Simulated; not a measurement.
# Mg3Ge2, HSE06: a self-consistent calculation at fixed positions

Program: an electronic-structure code (development build), plane waves with its own PAW datasets. The cell is a known structure type with other elements put in, at an estimated volume. It was generated, and needn't be a real material.

## Input

Lengths are in Å, energies in eV and positions fractional. Keys for the starting density, mixing and convergence are left out.

```yaml
crystal:
  lattice:
    - [2.100934, 3.63892, 0.0]
    - [-2.100934, 3.63892, 0.0]
    - [0.0, 0.0, 6.642314]
  atoms:
    - { symbol: Mg, position: [0.0, 0.0, 0.0] }
    - { symbol: Ge, position: [0.3333, 0.3334, 0.235] }
    - { symbol: Ge, position: [0.6667, 0.6666, 0.765] }
    - { symbol: Mg, position: [0.3333, 0.3334, 0.63] }
    - { symbol: Mg, position: [0.6667, 0.6666, 0.37] }
kpoints:
  mp_grid: { grid: [3, 3, 2], shift: [0, 0, 0] }
magnetization:
  spin_polarized: false
scf:
  occupations: { method: gaussian, width: 0.2846 }
hamiltonian:
  pseudopotentials: { kind: paw }
  xc: hse06
basis:
  ecutwfc: 420
```

## Result

The hybrid ran on the mesh above. Its free energy and density were then corrected to a 5×5×3 mesh, by adding the change that a PBE run showed between the two meshes.

- Free energy: -14363.7447 eV per cell, -2872.7489 eV per atom (its zero depends on the PAW datasets)
- Valence electrons: 58
- k-points at the start of the run: 8
- Spin: not polarised

Electrons near each atom are the smooth valence density's integral over a sphere (radii in Å: Mg 1.40, Ge 1.40). The spheres may overlap, only waves up to 11 Å⁻¹ are summed, and the values aren't ionic charges.

| Atom | Electrons |
|---|---|
| Mg 1 | 8.80 |
| Ge 2 | 13.07 |
| Ge 3 | 13.07 |
| Mg 4 | 9.22 |
| Mg 5 | 9.22 |

Long-wave Fourier components of the smooth valence density, as its integral over the cell times exp(-iG·r), in electrons:

| h k l | d, Å | Re | Im |
|---|---|---|---|
| 0 0 1 | 6.642 | -0.97 | 0.00 |
| 0 1 0 | 3.639 | -10.8 | 0.00 |
| 1 1 0 | 3.639 | -10.8 | 0.00 |
| 1 0 0 | 3.639 | -10.8 | 0.00 |
| 0 0 2 | 3.321 | -13.7 | 0.00 |
| 0 1 1 | 3.191 | 3.15 | 0.00 |
| 0 1 -1 | 3.191 | 19.4 | 0.00 |
| 1 1 1 | 3.191 | 19.4 | 0.00 |
| 1 1 -1 | 3.191 | 3.14 | 0.00 |
| 1 0 1 | 3.191 | 3.14 | 0.00 |
| 1 0 -1 | 3.191 | 19.4 | 0.00 |
| 0 1 2 | 2.453 | 1.31 | 0.00 |
| 0 1 -2 | 2.453 | 28.9 | 0.00 |
| 1 0 2 | 2.453 | 1.29 | 0.00 |

This state isn't known to be the ground state.
